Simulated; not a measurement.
# H, PBE: a self-consistent calculation at fixed positions

Program: an electronic-structure code (development build), plane waves with its own PAW datasets. The system is an isolated atom, molecule or cluster in a periodic box.

## Input

Lengths are in Å, energies in eV and positions fractional. Keys for the starting density, mixing and convergence are left out.

```yaml
crystal:
  lattice:
    - [7.364977, 0.0, 0.0]
    - [0.0, 7.131394, 0.0]
    - [0.0, 0.0, 7.764938]
  atoms:
    - { symbol: H, position: [0.5, 0.5, 0.5], spin: 1.0 }
kpoints:
  mp_grid: { grid: [1, 1, 1], shift: [0.0, 0.0, 0.0] }
magnetization:
  spin_polarized: true
scf:
  occupations: { method: fermi_dirac }
hamiltonian:
  pseudopotentials: { kind: paw }
  xc: pbe
basis:
  ecutwfc: 420
```

## Result

- Free energy: -13.6061 eV per cell, -13.6061 eV per atom (its zero depends on the PAW datasets)
- Energy extrapolated to zero smearing: -13.6061 eV per cell
- Valence electrons: 1
- k-points at the start of the run: 1
- Spin: collinear
- Total spin moment of the cell: about 1.0 μB

Electrons near each atom are the smooth valence density's integral over a sphere (radii in Å: H 0.66). The spheres may overlap, only waves up to 11 Å⁻¹ are summed, and the values aren't ionic charges. The spin moments are the program's own, from other spheres that don't overlap.

| Atom | Electrons | Spin moment, μB |
|---|---|---|
| H 1 | 0.45 | 1.00 |

Long-wave Fourier components of the smooth valence density, as its integral over the cell times exp(-iG·r), in electrons:

| h k l | d, Å | Re | Im |
|---|---|---|---|
| 0 0 1 | 7.765 | -0.91 | 0.00 |
| 1 0 0 | 7.365 | -0.90 | 0.00 |
| 0 1 0 | 7.131 | -0.89 | 0.00 |
| 1 0 1 | 5.344 | 0.82 | 0.00 |
| 1 0 -1 | 5.344 | 0.82 | 0.00 |
| 0 1 1 | 5.252 | 0.81 | 0.00 |
| 0 1 -1 | 5.252 | 0.81 | 0.00 |
| 1 1 0 | 5.123 | 0.81 | 0.00 |
| 1 -1 0 | 5.123 | 0.81 | 0.00 |
| 1 1 1 | 4.276 | -0.74 | 0.00 |
| 1 1 -1 | 4.276 | -0.74 | 0.00 |
| 1 -1 1 | 4.276 | -0.74 | 0.00 |
| 1 -1 -1 | 4.276 | -0.74 | 0.00 |
| 0 0 2 | 3.882 | 0.70 | 0.00 |

This state isn't known to be the ground state.
